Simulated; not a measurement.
# Mn2V4O12, PBE: a self-consistent calculation at fixed positions

Program: an electronic-structure code (development build), plane waves with its own PAW datasets. The cell matches entry 2002874 of the Crystallography Open Database, at 1.044 times its volume per atom.

## Input

Lengths are in Å, energies in eV and positions fractional. Keys for the starting density, mixing and convergence are left out.

```yaml
crystal:
  lattice:
    - [4.7120478, 1.79320583, 0.0]
    - [9.42409561, -3.58641167, 0.0]
    - [2.64121211, 0.0, -6.33262904]
  atoms:
    - { symbol: Mn, position: [0.0, 0.0, 0.0], spin: 4.5 }
    - { symbol: Mn, position: [0.0, 0.5, 0.0], spin: 4.5 }
    - { symbol: V, position: [0.8094, 0.4047, 0.6476], spin: 2.0 }
    - { symbol: V, position: [0.8094, 0.9047, 0.6476], spin: 2.0 }
    - { symbol: V, position: [0.1906, 0.0953, 0.3524], spin: 2.0 }
    - { symbol: V, position: [0.1906, 0.5953, 0.3524], spin: 2.0 }
    - { symbol: O, position: [0.657, 0.3285, 0.8841], spin: 0.0 }
    - { symbol: O, position: [0.657, 0.8285, 0.8841], spin: 0.0 }
    - { symbol: O, position: [0.343, 0.1715, 0.1159], spin: 0.0 }
    - { symbol: O, position: [0.343, 0.6715, 0.1159], spin: 0.0 }
    - { symbol: O, position: [0.9656, 0.4828, 0.7116], spin: 0.0 }
    - { symbol: O, position: [0.9656, 0.9828, 0.7116], spin: 0.0 }
    - { symbol: O, position: [0.0344, 0.0172, 0.2884], spin: 0.0 }
    - { symbol: O, position: [0.0344, 0.5172, 0.2884], spin: 0.0 }
    - { symbol: O, position: [0.6939, 0.34695, 0.436], spin: 0.0 }
    - { symbol: O, position: [0.6939, 0.84695, 0.436], spin: 0.0 }
    - { symbol: O, position: [0.3061, 0.15305, 0.564], spin: 0.0 }
    - { symbol: O, position: [0.3061, 0.65305, 0.564], spin: 0.0 }
kpoints:
  mp_grid: { grid: [5, 3, 3], shift: [0.0, 0.5, 0.0] }
magnetization:
  spin_polarized: true
scf:
  occupations: { method: fermi_dirac }
hamiltonian:
  pseudopotentials: { kind: paw }
  xc: pbe
basis:
  ecutwfc: 420
```

## Result

- Free energy: -26265.6084 eV per cell, -1459.2005 eV per atom (its zero depends on the PAW datasets)
- Energy extrapolated to zero smearing: -26265.6041 eV per cell
- Valence electrons: 154
- k-points at the start of the run: 23
- Spin: collinear
- Total spin moment of the cell: about 10.0 μB

Electrons near each atom are the smooth valence density's integral over a sphere (radii in Å: Mn 1.40, V 1.40, O 0.95). The spheres may overlap, only waves up to 11 Å⁻¹ are summed, and the values aren't ionic charges. The spin moments are the program's own, from other spheres that don't overlap.

| Atom | Electrons | Spin moment, μB |
|---|---|---|
| Mn 1 | 13.92 | 4.00 |
| Mn 2 | 13.92 | 4.00 |
| V 3 | 14.07 | 0.14 |
| V 4 | 14.07 | 0.14 |
| V 5 | 14.07 | 0.14 |
| V 6 | 14.07 | 0.14 |
| O 7 | 5.68 | 0.00 |
| O 8 | 5.68 | 0.00 |
| O 9 | 5.68 | 0.00 |
| O 10 | 5.68 | 0.00 |
| O 11 | 5.69 | -0.01 |
| O 12 | 5.69 | -0.01 |
| O 13 | 5.69 | -0.01 |
| O 14 | 5.69 | -0.01 |
| O 15 | 5.74 | 0.01 |
| O 16 | 5.74 | 0.01 |
| O 17 | 5.74 | 0.01 |
| O 18 | 5.74 | 0.01 |

Long-wave Fourier components of the smooth valence density, as its integral over the cell times exp(-iG·r), in electrons:

| h k l | d, Å | Re | Im |
|---|---|---|---|
| 0 0 1 | 6.333 | -9.75 | 0.00 |
| 1 2 1 | 4.479 | 23.2 | 0.00 |
| 1 2 0 | 4.349 | -10.3 | 0.00 |
| 0 2 0 | 3.316 | 35.6 | 0.00 |
| 1 0 0 | 3.316 | 35.6 | 0.00 |
| 1 2 2 | 3.216 | 54.2 | 0.00 |
| 0 0 2 | 3.166 | 10.0 | 0.00 |
| 0 2 1 | 3.132 | -24.5 | 0.00 |
| 1 0 1 | 3.132 | -24.5 | 0.00 |
| 1 2 -1 | 3.075 | 57.7 | 0.00 |
| 0 2 -1 | 2.775 | 37.2 | 0.00 |
| 1 0 -1 | 2.775 | 37.2 | 0.00 |
| 0 2 2 | 2.479 | 0.70 | 0.00 |
| 1 0 2 | 2.479 | 0.70 | 0.00 |

This state isn't known to be the ground state.
